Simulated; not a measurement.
# Ni4B4Ti4, a composed functional: a self-consistent calculation at fixed positions

Program: an electronic-structure code (development build), plane waves with its own PAW datasets. The cell is a known structure type with other elements put in, at an estimated volume. It was generated, and needn't be a real material.

## Input

Lengths are in Å, energies in eV and positions fractional. Keys for the starting density, mixing and convergence are left out.

```yaml
crystal:
  lattice:
    - [5.634021, 0.0, 0.0]
    - [0.0, 6.430228, 0.0]
    - [0.0, 0.0, 3.362782]
  atoms:
    - { symbol: Ni, position: [0.142, 0.5609, 0.25] }
    - { symbol: Ni, position: [0.858, 0.4391, 0.75] }
    - { symbol: Ni, position: [0.642, 0.9391, 0.25] }
    - { symbol: Ni, position: [0.358, 0.0609, 0.75] }
    - { symbol: B, position: [0.7651, 0.6229, 0.25] }
    - { symbol: B, position: [0.2349, 0.3771, 0.75] }
    - { symbol: B, position: [0.2651, 0.8771, 0.25] }
    - { symbol: B, position: [0.7349, 0.1229, 0.75] }
    - { symbol: Ti, position: [0.0212, 0.1803, 0.25] }
    - { symbol: Ti, position: [0.9788, 0.8197, 0.75] }
    - { symbol: Ti, position: [0.5212, 0.3197, 0.25] }
    - { symbol: Ti, position: [0.4788, 0.6803, 0.75] }
kpoints:
  mp_grid: { grid: [3, 3, 5], shift: [0.5, 0.5, 0.0] }
magnetization:
  spin_polarized: false
scf:
  occupations: { method: fermi_dirac }
  lower_state_search: "off"
hamiltonian:
  pseudopotentials: { kind: paw }
  xc: { exchange: r2scan, correlation: pbe }
basis:
  ecutwfc: 500
```

## Result

- Free energy: -34029.9242 eV per cell, -2835.8270 eV per atom (its zero depends on the PAW datasets)
- Energy extrapolated to zero smearing: -34029.7623 eV per cell
- Valence electrons: 132
- k-points at the start of the run: 12
- Spin: not polarised

Electrons near each atom are the smooth valence density's integral over a sphere (radii in Å: Ni 1.38, B 1.15, Ti 1.40). The spheres may overlap, only waves up to 11 Å⁻¹ are summed, and the values aren't ionic charges.

| Atom | Electrons |
|---|---|
| Ni 1 | 18.47 |
| Ni 2 | 18.47 |
| Ni 3 | 18.47 |
| Ni 4 | 18.47 |
| B 5 | 3.07 |
| B 6 | 3.07 |
| B 7 | 3.07 |
| B 8 | 3.07 |
| Ti 9 | 11.31 |
| Ti 10 | 11.31 |
| Ti 11 | 11.31 |
| Ti 12 | 11.31 |

Long-wave Fourier components of the smooth valence density, as its integral over the cell times exp(-iG·r), in electrons:

| h k l | d, Å | Re | Im |
|---|---|---|---|
| 1 1 0 | 4.238 | -21.3 | 0.00 |
| 1 -1 0 | 4.238 | -21.3 | 0.00 |
| 0 2 0 | 3.215 | 21.1 | 0.00 |
| 0 1 1 | 2.980 | -1.95 | 0.00 |
| 0 1 -1 | 2.980 | 1.95 | 0.00 |
| 2 0 0 | 2.817 | 10.4 | 0.00 |
| 1 2 0 | 2.792 | -26.1 | 0.00 |
| 1 -2 0 | 2.792 | 26.1 | 0.00 |
| 1 1 1 | 2.634 | 32.1 | 0.00 |
| 1 1 -1 | 2.634 | -32.1 | 0.00 |
| 1 -1 1 | 2.634 | 32.1 | 0.00 |
| 1 -1 -1 | 2.634 | -32.1 | 0.00 |
| 2 1 0 | 2.580 | 11.7 | 0.00 |
| 2 -1 0 | 2.580 | -11.7 | 0.00 |

This state isn't known to be the ground state.
